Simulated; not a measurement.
# Cl2TlCo2, a composed functional: a self-consistent calculation at fixed positions

Program: an electronic-structure code (development build), plane waves with its own PAW datasets. The cell is a known structure type with other elements put in, at an estimated volume. It was generated, and needn't be a real material.

## Input

Lengths are in Å, energies in eV and positions fractional. Keys for the starting density, mixing and convergence are left out.

```yaml
crystal:
  lattice:
    - [0.0, 3.905174, 0.0]
    - [3.905174, 0.0, 0.0]
    - [1.952587, 1.952587, -6.762287]
  atoms:
    - { symbol: Cl, position: [0.3474, 0.3474, 0.3052] }
    - { symbol: Cl, position: [0.6526, 0.6526, 0.6948] }
    - { symbol: Tl, position: [0.0, 0.0, 0.0] }
    - { symbol: Co, position: [0.75, 0.25, 0.5] }
    - { symbol: Co, position: [0.25, 0.75, 0.5] }
kpoints:
  mp_grid: { grid: [5, 5, 3], shift: [0.0, 0.0, 0.0] }
magnetization:
  spin_polarized: false
scf:
  occupations: { method: fermi_dirac }
  lower_state_search: "off"
hamiltonian:
  pseudopotentials: { kind: paw }
  xc: { exchange: pbe, correlation: lda }
basis:
  ecutwfc: 420
```

## Result

- Free energy: -24044.7680 eV per cell, -4808.9536 eV per atom (its zero depends on the PAW datasets)
- Energy extrapolated to zero smearing: -24044.5636 eV per cell
- Valence electrons: 61
- k-points at the start of the run: 24
- Spin: not polarised

Electrons near each atom are the smooth valence density's integral over a sphere (radii in Å: Cl 1.28, Tl 1.40, Co 1.39). The spheres may overlap, only waves up to 11 Å⁻¹ are summed, and the values aren't ionic charges.

| Atom | Electrons |
|---|---|
| Cl 1 | 6.38 |
| Cl 2 | 6.38 |
| Tl 3 | 11.18 |
| Co 4 | 16.59 |
| Co 5 | 16.59 |

Long-wave Fourier components of the smooth valence density, as its integral over the cell times exp(-iG·r), in electrons:

| h k l | d, Å | Re | Im |
|---|---|---|---|
| 0 0 1 | 6.762 | -24.7 | 0.00 |
| 0 1 0 | 3.752 | 3.27 | 0.00 |
| 0 1 1 | 3.752 | 3.27 | 0.00 |
| 1 0 0 | 3.752 | 3.27 | 0.00 |
| 1 0 1 | 3.752 | 3.27 | 0.00 |
| 0 0 2 | 3.381 | 28.2 | 0.00 |
| 0 1 2 | 2.952 | 13.3 | 0.00 |
| 0 1 -1 | 2.952 | 13.3 | 0.00 |
| 1 0 2 | 2.952 | 13.3 | 0.00 |
| 1 0 -1 | 2.952 | 13.3 | 0.00 |
| 1 1 1 | 2.761 | -11.7 | 0.00 |
| 1 -1 0 | 2.761 | -11.7 | 0.00 |
| 1 1 0 | 2.556 | 27.1 | 0.00 |
| 1 1 2 | 2.556 | 27.1 | 0.00 |

This state isn't known to be the ground state.
